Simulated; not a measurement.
# Si2Mo2PrC, PBE: a self-consistent calculation at fixed positions

Program: an electronic-structure code (development build), plane waves with its own PAW datasets. The cell matches entry 8102954 of the Crystallography Open Database, at 1.026 times its volume per atom.

## Input

Lengths are in Å, energies in eV and positions fractional. Keys for the starting density, mixing and convergence are left out.

```yaml
crystal:
  lattice:
    - [4.250802, 0.0, 0.0]
    - [0.0, 4.250802, 0.0]
    - [0.0, 0.0, 5.45667]
  atoms:
    - { symbol: Si, position: [0.5, 0.5, 0.2788] }
    - { symbol: Si, position: [0.5, 0.5, 0.7212] }
    - { symbol: Mo, position: [0.0, 0.5, 0.0] }
    - { symbol: Mo, position: [0.5, 0.0, 0.0] }
    - { symbol: Pr, position: [0.0, 0.0, 0.5] }
    - { symbol: C, position: [0.0, 0.0, 0.0] }
kpoints:
  mp_grid: { grid: [4, 4, 4], shift: [0.5, 0.5, 0.5] }
magnetization:
  spin_polarized: false
scf:
  occupations: { method: fermi_dirac }
  lower_state_search: "off"
hamiltonian:
  pseudopotentials: { kind: paw }
  xc: pbe
basis:
  ecutwfc: 420
```

## Result

- Free energy: -18371.7744 eV per cell, -3061.9624 eV per atom (its zero depends on the PAW datasets)
- Energy extrapolated to zero smearing: -18371.5575 eV per cell
- Valence electrons: 53
- k-points at the start of the run: 6
- Spin: not polarised

Electrons near each atom are the smooth valence density's integral over a sphere (radii in Å: Si 1.40, Mo 1.40, Pr 1.40, C 1.06). The spheres may overlap, only waves up to 11 Å⁻¹ are summed, and the values aren't ionic charges.

| Atom | Electrons |
|---|---|
| Si 1 | 3.58 |
| Si 2 | 3.58 |
| Mo 3 | 12.91 |
| Mo 4 | 12.91 |
| Pr 5 | 10.41 |
| C 6 | 3.93 |

Long-wave Fourier components of the smooth valence density, as its integral over the cell times exp(-iG·r), in electrons:

| h k l | d, Å | Re | Im |
|---|---|---|---|
| 0 0 1 | 5.457 | 15.7 | 0.00 |
| 0 1 0 | 4.251 | 7.00 | 0.00 |
| 1 0 0 | 4.251 | 7.00 | 0.00 |
| 0 1 1 | 3.353 | -3.35 | 0.00 |
| 0 1 -1 | 3.353 | -3.35 | 0.00 |
| 1 0 1 | 3.353 | -3.35 | 0.00 |
| 1 0 -1 | 3.353 | -3.35 | 0.00 |
| 1 1 0 | 3.006 | -5.36 | 0.00 |
| 1 -1 0 | 3.006 | -5.36 | 0.00 |
| 0 0 2 | 2.728 | 19.2 | 0.00 |
| 1 1 1 | 2.633 | -15.9 | 0.00 |
| 1 1 -1 | 2.633 | -15.9 | 0.00 |
| 1 -1 1 | 2.633 | -15.9 | 0.00 |
| 1 -1 -1 | 2.633 | -15.9 | 0.00 |

This state isn't known to be the ground state.
